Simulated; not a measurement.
# Ge4Ag4Ba2, PBE: a self-consistent calculation at fixed positions

Program: an electronic-structure code (development build), plane waves with its own PAW datasets. The cell is disordered. It was generated, and needn't be a real material.

## Input

Lengths are in Å, energies in eV and positions fractional. Keys for the starting density, mixing and convergence are left out.

```yaml
crystal:
  lattice:
    - [7.38023, -0.872795, 0.235179]
    - [-1.690715, 5.759062, 1.226655]
    - [0.315654, 1.077733, 6.273122]
  atoms:
    - { symbol: Ge, position: [0.911575, 0.388945, 0.573764] }
    - { symbol: Ge, position: [0.514183, 0.116102, 0.48413] }
    - { symbol: Ge, position: [0.133675, 0.023705, 0.810583] }
    - { symbol: Ge, position: [0.579988, 0.625908, 0.419342] }
    - { symbol: Ag, position: [0.276545, 0.612737, 0.681013] }
    - { symbol: Ag, position: [0.256057, 0.190325, 0.223826] }
    - { symbol: Ag, position: [0.26916, 0.713729, 0.21341] }
    - { symbol: Ag, position: [0.512677, 0.258383, 0.836193] }
    - { symbol: Ba, position: [0.883388, 0.329709, 0.095496] }
    - { symbol: Ba, position: [0.671842, 0.808939, 0.8882] }
kpoints:
  mp_grid: { grid: [3, 4, 3], shift: [0.0, 0.0, 0.0] }
magnetization:
  spin_polarized: false
scf:
  occupations: { method: tetrahedron }
  lower_state_search: "off"
hamiltonian:
  pseudopotentials: { kind: paw }
  xc: pbe
basis:
  ecutwfc: 420
```

## Result

- Free energy: -59439.9531 eV per cell, -5943.9953 eV per atom (its zero depends on the PAW datasets)
- Valence electrons: 152
- k-points at the start of the run: 19
- Spin: not polarised

Electrons near each atom are the smooth valence density's integral over a sphere (radii in Å: Ge 1.40, Ag 1.40, Ba 1.40). The spheres may overlap, only waves up to 11 Å⁻¹ are summed, and the values aren't ionic charges.

| Atom | Electrons |
|---|---|
| Ge 1 | 12.74 |
| Ge 2 | 12.83 |
| Ge 3 | 12.61 |
| Ge 4 | 12.73 |
| Ag 5 | 18.07 |
| Ag 6 | 17.96 |
| Ag 7 | 17.98 |
| Ag 8 | 18.15 |
| Ba 9 | 7.46 |
| Ba 10 | 7.50 |

Long-wave Fourier components of the smooth valence density, as its integral over the cell times exp(-iG·r), in electrons:

| h k l | d, Å | Re | Im |
|---|---|---|---|
| 1 0 0 | 6.718 | -25.4 | -33.7 |
| 0 0 1 | 5.843 | -10.2 | 7.11 |
| 1 -1 0 | 5.368 | -12.2 | -5.77 |
| 0 1 0 | 5.210 | -8.63 | -13.6 |
| 0 1 1 | 4.990 | 21.3 | -5.78 |
| 1 0 1 | 4.980 | -2.46 | -6.34 |
| 1 -1 -1 | 4.511 | 8.23 | -5.46 |
| 1 0 -1 | 3.998 | 18.0 | -7.24 |
| 1 1 1 | 3.640 | -12.4 | 16.6 |
| 2 -1 0 | 3.606 | -4.39 | 11.2 |
| 1 -1 1 | 3.561 | 17.8 | -12.2 |
| 1 1 0 | 3.465 | 8.12 | -6.15 |
| 2 0 0 | 3.359 | -8.96 | -4.24 |
| 0 1 -1 | 3.295 | 6.18 | -2.89 |

This state isn't known to be the ground state.
